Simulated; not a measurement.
# Ga3Bi, a composed functional: a self-consistent calculation at fixed positions

Program: an electronic-structure code (development build), plane waves with its own PAW datasets. The cell is a known structure type with other elements put in, at an estimated volume, with no exact symmetry. It was generated, and needn't be a real material.

## Input

Lengths are in Å, energies in eV and positions fractional. Keys for the starting density, mixing and convergence are left out.

```yaml
crystal:
  lattice:
    - [4.39324131, 0.01019742, 0.18647354]
    - [0.01019742, 4.36636033, -0.00152805]
    - [0.18647354, -0.00152805, 4.41085723]
  atoms:
    - { symbol: Ga, position: [0.010141, 0.503918, 0.513138] }
    - { symbol: Ga, position: [0.50702, 0.022664, 0.451312] }
    - { symbol: Ga, position: [0.456287, 0.465642, 0.004958] }
    - { symbol: Bi, position: [0.035133, 0.934203, 0.008949] }
kpoints:
  mp_grid: { grid: [4, 4, 4], shift: [0.0, 0.0, 0.5] }
magnetization:
  spin_polarized: false
scf:
  occupations: { method: fermi_dirac }
  lower_state_search: "off"
hamiltonian:
  pseudopotentials: { kind: paw }
  xc: { exchange: { rpw86: 0.53, b88: 0.47 }, correlation: lyp }
basis:
  ecutwfc: 420
```

## Result

- Free energy: -23857.2286 eV per cell, -5964.3071 eV per atom (its zero depends on the PAW datasets)
- Energy extrapolated to zero smearing: -23857.1953 eV per cell
- Valence electrons: 54
- k-points at the start of the run: 32
- Spin: not polarised

Electrons near each atom are the smooth valence density's integral over a sphere (radii in Å: Ga 1.40, Bi 1.40). The spheres may overlap, only waves up to 11 Å⁻¹ are summed, and the values aren't ionic charges.

| Atom | Electrons |
|---|---|
| Ga 1 | 11.93 |
| Ga 2 | 11.94 |
| Ga 3 | 11.97 |
| Bi 4 | 12.94 |

Long-wave Fourier components of the smooth valence density, as its integral over the cell times exp(-iG·r), in electrons:

| h k l | d, Å | Re | Im |
|---|---|---|---|
| 0 0 1 | 4.399 | 0.59 | -3.29 |
| 1 0 0 | 4.381 | 0.17 | -5.46 |
| 0 1 0 | 4.366 | -0.72 | 0.75 |
| 1 0 1 | 3.244 | -1.18 | -0.80 |
| 0 1 -1 | 3.100 | -0.77 | 5.98 |
| 1 1 0 | 3.100 | -2.12 | 8.47 |
| 0 1 1 | 3.097 | -1.37 | -1.33 |
| 1 -1 0 | 3.086 | -2.63 | -4.84 |
| 1 0 -1 | 2.981 | -1.43 | -7.29 |
| 1 1 1 | 2.608 | 30.7 | 4.20 |
| 1 -1 1 | 2.601 | 29.5 | -1.75 |
| 1 1 -1 | 2.466 | 28.2 | 1.68 |
| 1 -1 -1 | 2.457 | 29.1 | -3.95 |
| 0 0 2 | 2.200 | 26.0 | 2.01 |

This state isn't known to be the ground state.
